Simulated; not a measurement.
# Rb4In6, PBE: a self-consistent calculation at fixed positions

Program: an electronic-structure code (development build), plane waves with its own PAW datasets. The cell is a known structure type with other elements put in, then strained and with its atoms displaced. It was generated, and needn't be a real material.

## Input

Lengths are in Å, energies in eV and positions fractional. Keys for the starting density, mixing and convergence are left out.

```yaml
crystal:
  lattice:
    - [0.074137, 6.989312, -0.090255]
    - [7.130372, 0.074137, 0.020983]
    - [3.577184, 3.639561, -8.412948]
  atoms:
    - { symbol: Rb, position: [0.240453, 0.7621, 0.496966] }
    - { symbol: In, position: [0.998758, 0.287015, 0.010474] }
    - { symbol: In, position: [0.72765, 0.993026, 0.971056] }
    - { symbol: In, position: [0.983909, 0.702195, 0.021001] }
    - { symbol: In, position: [0.288155, 0.034698, 0.981645] }
    - { symbol: In, position: [0.110398, 0.143654, 0.723003] }
    - { symbol: In, position: [0.845829, 0.84913, 0.297255] }
    - { symbol: Rb, position: [0.398394, 0.373807, 0.205036] }
    - { symbol: Rb, position: [0.638162, 0.62876, 0.763926] }
    - { symbol: Rb, position: [0.764078, 0.24732, 0.500367] }
kpoints:
  mp_grid: { grid: [3, 3, 2], shift: [0.5, 0.0, 0.5] }
magnetization:
  spin_polarized: false
scf:
  occupations: { method: cold, width: 0.0271 }
  lower_state_search: "off"
hamiltonian:
  pseudopotentials: { kind: paw }
  xc: pbe
basis:
  ecutwfc: 420
```

## Result

- Free energy: -46657.3000 eV per cell, -4665.7300 eV per atom (its zero depends on the PAW datasets)
- Energy extrapolated to zero smearing: -46657.3000 eV per cell
- Valence electrons: 114
- k-points at the start of the run: 9
- Spin: not polarised

Electrons near each atom are the smooth valence density's integral over a sphere (radii in Å: Rb 1.40, In 1.40). The spheres may overlap, only waves up to 11 Å⁻¹ are summed, and the values aren't ionic charges.

| Atom | Electrons |
|---|---|
| Rb 1 | 7.44 |
| In 2 | 11.47 |
| In 3 | 11.49 |
| In 4 | 11.46 |
| In 5 | 11.46 |
| In 6 | 11.44 |
| In 7 | 11.37 |
| Rb 8 | 7.44 |
| Rb 9 | 7.44 |
| Rb 10 | 7.45 |

Long-wave Fourier components of the smooth valence density, as its integral over the cell times exp(-iG·r), in electrons:

| h k l | d, Å | Re | Im |
|---|---|---|---|
| 0 0 1 | 8.376 | 29.2 | 1.68 |
| 0 1 0 | 6.575 | 20.9 | -1.84 |
| 0 1 1 | 6.545 | 19.2 | 0.09 |
| 1 0 1 | 6.508 | 17.6 | -0.37 |
| 1 0 0 | 6.390 | 24.1 | 4.74 |
| 1 1 1 | 5.043 | 7.68 | 2.13 |
| 1 -1 0 | 4.938 | 14.7 | 0.68 |
| 1 0 2 | 4.418 | 2.34 | -3.83 |
| 0 1 -1 | 4.410 | 1.29 | -7.59 |
| 0 1 2 | 4.383 | 2.07 | 7.31 |
| 1 1 2 | 4.348 | -1.90 | -0.87 |
| 1 0 -1 | 4.308 | 4.67 | -1.16 |
| 1 -1 1 | 4.297 | 0.12 | -0.01 |
| 1 1 0 | 4.294 | -3.95 | -0.82 |

This state isn't known to be the ground state.
